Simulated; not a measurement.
# La3Br3GaBi2O6Al2, PBE: a self-consistent calculation at fixed positions

Program: an electronic-structure code (development build), plane waves with its own PAW datasets. The cell is a stack of two films. It was generated, and needn't be a real material.

## Input

Lengths are in Å, energies in eV and positions fractional. Keys for the starting density, mixing and convergence are left out.

```yaml
crystal:
  lattice:
    - [5.63965, -1.6e-05, -2.9e-05]
    - [-1.8e-05, 5.609328, -5.0e-06]
    - [-5.4e-05, -9.0e-06, 10.605352]
  atoms:
    - { symbol: La, position: [0.445114, 0.700199, 0.166337] }
    - { symbol: La, position: [0.939142, 0.188659, 0.169436] }
    - { symbol: La, position: [0.938523, 0.688024, 0.470187] }
    - { symbol: Br, position: [0.442903, 0.694427, 0.477319] }
    - { symbol: Br, position: [0.447105, 0.182711, 0.156803] }
    - { symbol: Br, position: [0.942695, 0.190926, 0.465126] }
    - { symbol: Ga, position: [0.933757, 0.692681, 0.168614] }
    - { symbol: Bi, position: [0.086162, 0.844742, 0.871611] }
    - { symbol: Bi, position: [0.583702, 0.334185, 0.872662] }
    - { symbol: O, position: [0.748562, 0.12726, 0.72853] }
    - { symbol: O, position: [0.773422, 0.614429, 0.740283] }
    - { symbol: O, position: [0.009167, 0.332776, 0.891635] }
    - { symbol: O, position: [0.256393, 0.082006, 0.727502] }
    - { symbol: O, position: [0.265328, 0.583077, 0.752669] }
    - { symbol: O, position: [0.511777, 0.860274, 0.889061] }
    - { symbol: Al, position: [0.564105, 0.836972, 0.728773] }
    - { symbol: Al, position: [0.034811, 0.339005, 0.73532] }
kpoints:
  mp_grid: { grid: [3, 3, 2], shift: [0.0, 0.5, 0.0] }
magnetization:
  spin_polarized: false
scf:
  occupations: { method: fermi_dirac }
  lower_state_search: "off"
hamiltonian:
  pseudopotentials: { kind: paw }
  xc: pbe
basis:
  ecutwfc: 420
```

## Result

- Free energy: -60164.2065 eV per cell, -3539.0710 eV per atom (its zero depends on the PAW datasets)
- Energy extrapolated to zero smearing: -60164.1371 eV per cell
- Valence electrons: 139
- k-points at the start of the run: 10
- Spin: not polarised

Electrons near each atom are the smooth valence density's integral over a sphere (radii in Å: La 1.40, Br 1.40, Ga 1.40, Bi 1.40, O 0.95, Al 1.40). The spheres may overlap, only waves up to 11 Å⁻¹ are summed, and the values aren't ionic charges.

| Atom | Electrons |
|---|---|
| La 1 | 8.36 |
| La 2 | 8.35 |
| La 3 | 8.30 |
| Br 4 | 6.20 |
| Br 5 | 6.34 |
| Br 6 | 6.21 |
| Ga 7 | 12.28 |
| Bi 8 | 12.69 |
| Bi 9 | 12.66 |
| O 10 | 5.73 |
| O 11 | 5.75 |
| O 12 | 5.73 |
| O 13 | 5.67 |
| O 14 | 5.70 |
| O 15 | 5.69 |
| Al 16 | 3.70 |
| Al 17 | 3.77 |

Long-wave Fourier components of the smooth valence density, as its integral over the cell times exp(-iG·r), in electrons:

| h k l | d, Å | Re | Im |
|---|---|---|---|
| 0 0 1 | 10.605 | 23.2 | 18.3 |
| 1 0 0 | 5.640 | 12.9 | 6.42 |
| 0 1 0 | 5.609 | -3.03 | 12.3 |
| 0 0 2 | 5.303 | -22.8 | 8.91 |
| 1 0 -1 | 4.979 | -7.66 | 5.07 |
| 1 0 1 | 4.979 | -0.71 | -8.39 |
| 0 1 -1 | 4.958 | -5.41 | -6.13 |
| 0 1 1 | 4.958 | 9.25 | -1.41 |
| 1 -1 0 | 3.977 | -5.84 | -10.1 |
| 1 1 0 | 3.977 | 8.49 | -0.72 |
| 1 0 -2 | 3.863 | -1.27 | 1.89 |
| 1 0 2 | 3.863 | 3.27 | -1.77 |
| 0 1 -2 | 3.853 | -3.68 | 1.20 |
| 0 1 2 | 3.853 | 2.65 | 1.40 |

This state isn't known to be the ground state.
